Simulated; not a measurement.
# Zn4Si2O8, r2SCAN: a self-consistent calculation at fixed positions

Program: an electronic-structure code (development build), plane waves with its own PAW datasets. The cell is strained, with displaced atoms. It was generated, and needn't be a real material.

## Input

Lengths are in Å, energies in eV and positions fractional. Keys for the starting density, mixing and convergence are left out.

```yaml
crystal:
  lattice:
    - [-3.546058, 3.553782, 3.272327]
    - [3.548462, -3.56602, 3.288199]
    - [3.552823, 3.572784, -3.285594]
  atoms:
    - { symbol: Zn, position: [0.371156, 0.270489, 0.40481] }
    - { symbol: Zn, position: [0.70683, 0.13651, 0.102668] }
    - { symbol: Zn, position: [0.858691, 0.981962, 0.588697] }
    - { symbol: Zn, position: [0.035103, 0.605775, 0.913502] }
    - { symbol: Si, position: [0.529079, 0.508876, 0.012429] }
    - { symbol: Si, position: [0.242219, 0.761814, 0.488598] }
    - { symbol: O, position: [0.639092, 0.457974, 0.813766] }
    - { symbol: O, position: [0.566286, 0.364848, 0.197759] }
    - { symbol: O, position: [0.66054, 0.857629, 0.21797] }
    - { symbol: O, position: [0.156444, 0.360054, 0.812973] }
    - { symbol: O, position: [0.145134, 0.434753, 0.340907] }
    - { symbol: O, position: [0.196308, 0.876962, 0.279443] }
    - { symbol: O, position: [0.099367, 0.802248, 0.696996] }
    - { symbol: O, position: [0.587237, 0.878778, 0.715104] }
kpoints:
  mp_grid: { grid: [4, 4, 4], shift: [0.5, 0.5, 0.5] }
magnetization:
  spin_polarized: false
scf:
  occupations: { method: gaussian, width: 0.0262 }
  lower_state_search: "off"
hamiltonian:
  pseudopotentials: { kind: paw }
  xc: r2scan
basis:
  ecutwfc: 500
```

## Result

- Free energy: -19138.1361 eV per cell, -1367.0097 eV per atom (its zero depends on the PAW datasets)
- Energy extrapolated to zero smearing: -19138.1361 eV per cell
- Valence electrons: 104
- k-points at the start of the run: 32
- Spin: not polarised

Electrons near each atom are the smooth valence density's integral over a sphere (radii in Å: Zn 1.40, Si 1.40, O 0.95). The spheres may overlap, only waves up to 11 Å⁻¹ are summed, and the values aren't ionic charges.

| Atom | Electrons |
|---|---|
| Zn 1 | 11.54 |
| Zn 2 | 11.58 |
| Zn 3 | 11.81 |
| Zn 4 | 11.79 |
| Si 5 | 6.54 |
| Si 6 | 6.28 |
| O 7 | 5.94 |
| O 8 | 5.89 |
| O 9 | 5.82 |
| O 10 | 5.79 |
| O 11 | 5.84 |
| O 12 | 5.90 |
| O 13 | 5.77 |
| O 14 | 5.76 |

Long-wave Fourier components of the smooth valence density, as the integral over the cell of the density times exp(-iG·r), in electrons:

| h k l | d, Å | Re | Im |
|---|---|---|---|
| 0 0 1 | 5.035 | -0.04 | -1.33 |
| 1 -1 0 | 5.026 | -2.27 | 1.31 |
| 0 1 -1 | 4.836 | 0.52 | 3.68 |
| 0 1 0 | 4.821 | 1.02 | -2.83 |
| 1 0 0 | 4.818 | 1.13 | 2.88 |
| 1 0 -1 | 4.817 | 2.24 | -3.32 |
| 1 -1 1 | 3.563 | -21.2 | -2.32 |
| 1 -1 -1 | 3.551 | -15.8 | -3.73 |
| 1 1 -1 | 3.280 | -2.48 | -0.05 |
| 0 1 -2 | 2.870 | -4.43 | 21.5 |
| 1 -2 1 | 2.867 | -21.0 | -3.37 |
| 1 0 1 | 2.863 | -1.82 | 22.6 |
| 1 0 -2 | 2.863 | -20.9 | -2.84 |
| 1 -2 0 | 2.861 | 0.18 | 22.7 |

This state isn't known to be the ground state.
